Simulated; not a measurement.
# Ge9Zn9Li9, a composed functional: a self-consistent calculation at fixed positions

Program: an electronic-structure code (development build), plane waves with its own PAW datasets. The cell is a slab in vacuum. It was generated, and needn't be a real material.

## Input

Lengths are in Å, energies in eV and positions fractional. Keys for the starting density, mixing and convergence are left out.

```yaml
crystal:
  lattice:
    - [9.51492, 0.0, 0.0]
    - [0.022328, 4.333103, 0.0]
    - [0.0, 0.0, 19.382202]
  atoms:
    - { symbol: Ge, position: [0.013201, 0.214218, 0.104387] }
    - { symbol: Ge, position: [0.983033, 0.780253, 0.28553] }
    - { symbol: Ge, position: [0.994618, 0.234534, 0.487957] }
    - { symbol: Zn, position: [0.267242, 0.278249, 0.095437] }
    - { symbol: Zn, position: [0.306717, 0.66722, 0.30518] }
    - { symbol: Zn, position: [0.325898, 0.204954, 0.497259] }
    - { symbol: Zn, position: [0.696512, 0.203832, 0.099493] }
    - { symbol: Zn, position: [0.675561, 0.692368, 0.305143] }
    - { symbol: Zn, position: [0.713869, 0.244532, 0.497497] }
    - { symbol: Li, position: [0.489622, 0.789111, 0.147623] }
    - { symbol: Li, position: [0.486781, 0.286836, 0.366819] }
    - { symbol: Li, position: [0.519731, 0.75885, 0.559901] }
    - { symbol: Zn, position: [0.994073, 0.749489, 0.03187] }
    - { symbol: Zn, position: [0.999044, 0.261975, 0.233202] }
    - { symbol: Zn, position: [0.995315, 0.687714, 0.416868] }
    - { symbol: Li, position: [0.162451, 0.749273, 0.164335] }
    - { symbol: Li, position: [0.158488, 0.309809, 0.361513] }
    - { symbol: Li, position: [0.1636, 0.775778, 0.548736] }
    - { symbol: Li, position: [0.849359, 0.766703, 0.162894] }
    - { symbol: Li, position: [0.83761, 0.231392, 0.357709] }
    - { symbol: Li, position: [0.844956, 0.754933, 0.552124] }
    - { symbol: Ge, position: [0.383223, 0.707692, 0.042585] }
    - { symbol: Ge, position: [0.36932, 0.277529, 0.230749] }
    - { symbol: Ge, position: [0.382364, 0.736007, 0.428495] }
    - { symbol: Ge, position: [0.646826, 0.748527, 0.030277] }
    - { symbol: Ge, position: [0.649207, 0.273389, 0.234712] }
    - { symbol: Ge, position: [0.627205, 0.721252, 0.415476] }
kpoints:
  mp_grid: { grid: [2, 4, 1], shift: [0.0, 0.0, 0.0] }
magnetization:
  spin_polarized: false
scf:
  occupations: { method: fermi_dirac }
  lower_state_search: "off"
hamiltonian:
  pseudopotentials: { kind: paw }
  xc: { exchange: r2scan, correlation: pbesol }
basis:
  ecutwfc: 500
```

## Result

- Free energy: -70597.5631 eV per cell, -2614.7246 eV per atom (its zero depends on the PAW datasets)
- Energy extrapolated to zero smearing: -70597.4313 eV per cell
- Valence electrons: 261
- k-points at the start of the run: 6
- Spin: not polarised

Electrons near each atom are the smooth valence density's integral over a sphere (radii in Å: Ge 1.40, Zn 1.40, Li 1.40). The spheres may overlap, only waves up to 11 Å⁻¹ are summed, and the values aren't ionic charges.

| Atom | Electrons |
|---|---|
| Ge 1 | 13.10 |
| Ge 2 | 13.09 |
| Ge 3 | 12.95 |
| Zn 4 | 11.26 |
| Zn 5 | 11.32 |
| Zn 6 | 11.13 |
| Zn 7 | 11.17 |
| Zn 8 | 11.52 |
| Zn 9 | 11.07 |
| Li 10 | 2.75 |
| Li 11 | 2.83 |
| Li 12 | 2.34 |
| Zn 13 | 10.97 |
| Zn 14 | 11.39 |
| Zn 15 | 11.26 |
| Li 16 | 2.60 |
| Li 17 | 2.67 |
| Li 18 | 2.44 |
| Li 19 | 2.61 |
| Li 20 | 2.59 |
| Li 21 | 2.43 |
| Ge 22 | 12.86 |
| Ge 23 | 12.90 |
| Ge 24 | 13.13 |
| Ge 25 | 12.81 |
| Ge 26 | 12.95 |
| Ge 27 | 13.22 |

Long-wave Fourier components of the smooth valence density, as the integral over the cell of the density times exp(-iG·r), in electrons:

| h k l | d, Å | Re | Im |
|---|---|---|---|
| 0 0 1 | 19.382 | -19.3 | -138 |
| 0 0 2 | 9.691 | 37.5 | -8.01 |
| 1 0 0 | 9.515 | -1.30 | 4.58 |
| 1 0 1 | 8.541 | 2.32 | -2.14 |
| 1 0 -1 | 8.541 | -0.81 | -1.07 |
| 1 0 2 | 6.790 | -7.05 | -6.75 |
| 1 0 -2 | 6.790 | 0.49 | 7.50 |
| 0 0 3 | 6.461 | -9.05 | -38.3 |
| 1 0 3 | 5.345 | -12.3 | 7.78 |
| 1 0 -3 | 5.345 | -5.45 | 0.81 |
| 0 0 4 | 4.846 | 46.1 | -28.7 |
| 2 0 0 | 4.757 | 14.3 | 2.14 |
| 2 0 1 | 4.620 | -1.80 | -17.6 |
| 2 0 -1 | 4.620 | -0.46 | 0.35 |

This state isn't known to be the ground state.
